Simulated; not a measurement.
# Cl2Pd6O7I, a composed functional: a self-consistent calculation at fixed positions

Program: an electronic-structure code (development build), plane waves with its own PAW datasets. The cell is a crystal's, with a point defect. It was generated, and needn't be a real material.

## Input

Lengths are in Å, energies in eV and positions fractional. Keys for the starting density, mixing and convergence are left out.

```yaml
crystal:
  lattice:
    - [6.228004, -0.027884, 0.056345]
    - [-0.027884, 6.168638, 0.034807]
    - [0.056345, 0.034807, 6.146681]
  atoms:
    - { symbol: Cl, position: [0.979524, 0.987273, 0.966588] }
    - { symbol: Cl, position: [0.52267, 0.507457, 0.493812] }
    - { symbol: Pd, position: [0.248935, 0.994711, 0.451071] }
    - { symbol: Pd, position: [0.504398, 0.755424, 0.999162] }
    - { symbol: Pd, position: [0.787574, 0.010623, 0.471629] }
    - { symbol: Pd, position: [0.542082, 0.267396, 0.976619] }
    - { symbol: Pd, position: [0.006166, 0.498704, 0.718664] }
    - { symbol: Pd, position: [0.998643, 0.539581, 0.220206] }
    - { symbol: O, position: [0.231405, 0.278719, 0.233365] }
    - { symbol: I, position: [0.274309, 0.753521, 0.733617] }
    - { symbol: O, position: [0.800833, 0.723537, 0.2743] }
    - { symbol: O, position: [0.78288, 0.250465, 0.72626] }
    - { symbol: O, position: [0.706163, 0.759935, 0.701696] }
    - { symbol: O, position: [0.747335, 0.255056, 0.256226] }
    - { symbol: O, position: [0.2346, 0.266625, 0.751938] }
    - { symbol: O, position: [0.230379, 0.747542, 0.25151] }
kpoints:
  mp_grid: { grid: [3, 3, 3], shift: [0.5, 0.0, 0.5] }
magnetization:
  spin_polarized: false
scf:
  occupations: { method: cold, width: 0.0719 }
  lower_state_search: "off"
hamiltonian:
  pseudopotentials: { kind: paw }
  xc: { exchange: r2scan, correlation: pbesol }
basis:
  ecutwfc: 500
```

## Result

- Free energy: -55640.1727 eV per cell, -3477.5108 eV per atom (its zero depends on the PAW datasets)
- Energy extrapolated to zero smearing: -55640.1717 eV per cell
- Valence electrons: 181
- k-points at the start of the run: 14
- Spin: not polarised

Electrons near each atom are the smooth valence density's integral over a sphere (radii in Å: Cl 1.28, Pd 1.40, O 0.95, I 1.40). The spheres may overlap, only waves up to 11 Å⁻¹ are summed, and the values aren't ionic charges.

| Atom | Electrons |
|---|---|
| Cl 1 | 6.08 |
| Cl 2 | 6.05 |
| Pd 3 | 17.46 |
| Pd 4 | 17.39 |
| Pd 5 | 17.17 |
| Pd 6 | 16.91 |
| Pd 7 | 17.47 |
| Pd 8 | 17.83 |
| O 9 | 5.45 |
| I 10 | 15.66 |
| O 11 | 5.71 |
| O 12 | 5.53 |
| O 13 | 5.48 |
| O 14 | 5.52 |
| O 15 | 5.45 |
| O 16 | 5.64 |

Long-wave Fourier components of the smooth valence density, as its integral over the cell times exp(-iG·r), in electrons:

| h k l | d, Å | Re | Im |
|---|---|---|---|
| 1 0 0 | 6.227 | 5.38 | -4.14 |
| 0 1 0 | 6.168 | -2.83 | 12.9 |
| 0 0 1 | 6.146 | -3.86 | 4.42 |
| 1 0 1 | 4.415 | -15.7 | -4.36 |
| 1 -1 0 | 4.402 | -27.0 | 0.58 |
| 0 1 1 | 4.379 | -20.7 | -6.01 |
| 1 1 0 | 4.362 | -1.77 | -0.20 |
| 1 0 -1 | 4.335 | -27.2 | 7.61 |
| 0 1 -1 | 4.329 | -16.8 | 2.44 |
| 1 1 1 | 3.593 | 3.69 | 8.29 |
| 1 -1 1 | 3.587 | -13.3 | -6.58 |
| 1 -1 -1 | 3.571 | 7.18 | 6.02 |
| 1 1 -1 | 3.523 | -5.27 | -4.54 |
| 2 0 0 | 3.114 | -8.48 | -0.23 |

This state isn't known to be the ground state.
